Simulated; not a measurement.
# O6Se2Ag6N2, PBE: a self-consistent calculation at fixed positions

Program: an electronic-structure code (development build), plane waves with its own PAW datasets. The cell is disordered. It was generated, and needn't be a real material.

## Input

Lengths are in Å, energies in eV and positions fractional. Keys for the starting density, mixing and convergence are left out.

```yaml
crystal:
  lattice:
    - [6.115685, 0.151461, 0.775888]
    - [-1.016767, 5.767161, 0.549601]
    - [0.179194, -0.91716, 7.197203]
  atoms:
    - { symbol: O, position: [0.664111, 0.961858, 0.935804] }
    - { symbol: O, position: [0.146627, 0.719913, 0.254615] }
    - { symbol: O, position: [0.350384, 0.409345, 0.735678] }
    - { symbol: O, position: [0.141496, 0.394948, 0.029811] }
    - { symbol: O, position: [0.374252, 0.536083, 0.291017] }
    - { symbol: O, position: [0.379065, 0.858137, 0.855245] }
    - { symbol: Se, position: [0.668797, 0.670088, 0.712251] }
    - { symbol: Se, position: [0.185709, 0.227879, 0.463312] }
    - { symbol: Ag, position: [0.196133, 0.710355, 0.582676] }
    - { symbol: Ag, position: [0.971825, 0.747855, 0.976802] }
    - { symbol: Ag, position: [0.531895, 0.949658, 0.276602] }
    - { symbol: Ag, position: [0.764266, 0.512157, 0.336543] }
    - { symbol: Ag, position: [0.539352, 0.343085, 0.004879] }
    - { symbol: Ag, position: [0.708322, 0.145782, 0.626979] }
    - { symbol: "N", position: [0.929133, 0.923394, 0.378803] }
    - { symbol: "N", position: [0.031068, 0.30315, 0.791826] }
kpoints:
  mp_grid: { grid: [3, 3, 3], shift: [0.5, 0.0, 0.5] }
magnetization:
  spin_polarized: false
scf:
  occupations: { method: fermi_dirac, width: 0.0161 }
  lower_state_search: "off"
hamiltonian:
  pseudopotentials: { kind: paw }
  xc: pbe
basis:
  ecutwfc: 420
```

## Result

- Free energy: -60622.9546 eV per cell, -3788.9347 eV per atom (its zero depends on the PAW datasets)
- Energy extrapolated to zero smearing: -60622.9486 eV per cell
- Valence electrons: 192
- k-points at the start of the run: 14
- Spin: not polarised

Electrons near each atom are the smooth valence density's integral over a sphere (radii in Å: O 0.95, Se 1.40, Ag 1.40, N 1.02). The spheres may overlap, only waves up to 11 Å⁻¹ are summed, and the values aren't ionic charges.

| Atom | Electrons |
|---|---|
| O 1 | 5.35 |
| O 2 | 5.31 |
| O 3 | 5.34 |
| O 4 | 5.25 |
| O 5 | 5.36 |
| O 6 | 5.30 |
| Se 7 | 14.67 |
| Se 8 | 14.58 |
| Ag 9 | 17.83 |
| Ag 10 | 17.77 |
| Ag 11 | 17.80 |
| Ag 12 | 17.84 |
| Ag 13 | 17.80 |
| Ag 14 | 17.87 |
| N 15 | 4.30 |
| N 16 | 4.20 |

Long-wave Fourier components of the smooth valence density, as its integral over the cell times exp(-iG·r), in electrons:

| h k l | d, Å | Re | Im |
|---|---|---|---|
| 0 0 1 | 7.179 | -12.2 | 3.30 |
| 1 0 0 | 6.047 | -13.7 | 11.8 |
| 0 1 0 | 5.827 | -13.1 | 14.3 |
| 1 0 1 | 4.989 | -8.04 | 10.3 |
| 0 1 -1 | 4.560 | -5.75 | 4.04 |
| 1 -1 0 | 4.503 | -10.6 | -11.0 |
| 0 1 1 | 4.489 | -5.30 | 4.64 |
| 1 0 -1 | 4.330 | -2.80 | 4.18 |
| 1 -1 1 | 4.037 | -2.82 | -14.2 |
| 1 1 0 | 3.944 | -4.58 | 21.9 |
| 1 -1 -1 | 3.626 | 19.4 | -21.5 |
| 0 0 2 | 3.589 | 4.59 | 7.57 |
| 1 1 1 | 3.583 | -13.8 | 34.3 |
| 1 1 -1 | 3.343 | 5.40 | 8.22 |

This state isn't known to be the ground state.
